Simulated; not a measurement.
# C3O4, PBE: a self-consistent calculation at fixed positions

Program: an electronic-structure code (development build), plane waves with its own PAW datasets. The cell is a crystal's, with a point defect. It was generated, and needn't be a real material.

## Input

Lengths are in Å, energies in eV and positions fractional. Keys for the starting density, mixing and convergence are left out.

```yaml
crystal:
  lattice:
    - [5.598611, -0.000821, -0.040869]
    - [-0.000821, 5.666438, 0.050959]
    - [-0.040869, 0.050959, 5.587052]
  atoms:
    - { symbol: C, position: [0.960841, 0.956577, 0.958497] }
    - { symbol: C, position: [0.465072, 0.550087, 0.047353] }
    - { symbol: C, position: [0.05011, 0.463747, 0.54311] }
    - { symbol: O, position: [0.065838, 0.07397, 0.065429] }
    - { symbol: O, position: [0.446677, 0.934885, 0.566393] }
    - { symbol: O, position: [0.563685, 0.431181, 0.941044] }
    - { symbol: O, position: [0.923927, 0.571033, 0.43222] }
kpoints:
  mp_grid: { grid: [3, 3, 3], shift: [0.0, 0.5, 0.0] }
magnetization:
  spin_polarized: false
scf:
  occupations: { method: fermi_dirac }
  lower_state_search: "off"
hamiltonian:
  pseudopotentials: { kind: paw }
  xc: pbe
basis:
  ecutwfc: 420
```

## Result

- Free energy: -3009.7260 eV per cell, -429.9609 eV per atom (its zero depends on the PAW datasets)
- Energy extrapolated to zero smearing: -3009.5369 eV per cell
- Valence electrons: 36
- k-points at the start of the run: 14
- Spin: not polarised

Electrons near each atom are the smooth valence density's integral over a sphere (radii in Å: C 1.06, O 0.95). The spheres may overlap, only waves up to 11 Å⁻¹ are summed, and the values aren't ionic charges.

| Atom | Electrons |
|---|---|
| C 1 | 5.08 |
| C 2 | 5.11 |
| C 3 | 4.86 |
| O 4 | 6.11 |
| O 5 | 5.04 |
| O 6 | 6.12 |
| O 7 | 6.03 |

Long-wave Fourier components of the smooth valence density, as its integral over the cell times exp(-iG·r), in electrons:

| h k l | d, Å | Re | Im |
|---|---|---|---|
| 0 1 0 | 5.666 | -3.16 | 1.02 |
| 1 0 0 | 5.598 | 2.74 | -0.33 |
| 0 0 1 | 5.586 | 3.27 | 0.56 |
| 0 1 1 | 4.014 | 2.76 | -4.42 |
| 1 0 -1 | 3.983 | -2.28 | 5.17 |
| 1 -1 0 | 3.982 | 3.29 | -4.11 |
| 1 1 0 | 3.982 | 1.87 | -5.71 |
| 0 1 -1 | 3.942 | 2.19 | -6.47 |
| 1 0 1 | 3.926 | -2.45 | -4.54 |
| 1 -1 -1 | 3.279 | 19.9 | 1.81 |
| 1 1 1 | 3.246 | 19.5 | 0.69 |
| 1 1 -1 | 3.239 | 21.3 | 0.43 |
| 1 -1 1 | 3.208 | 19.1 | -1.79 |
| 0 2 0 | 2.833 | 15.6 | 0.38 |

This state isn't known to be the ground state.
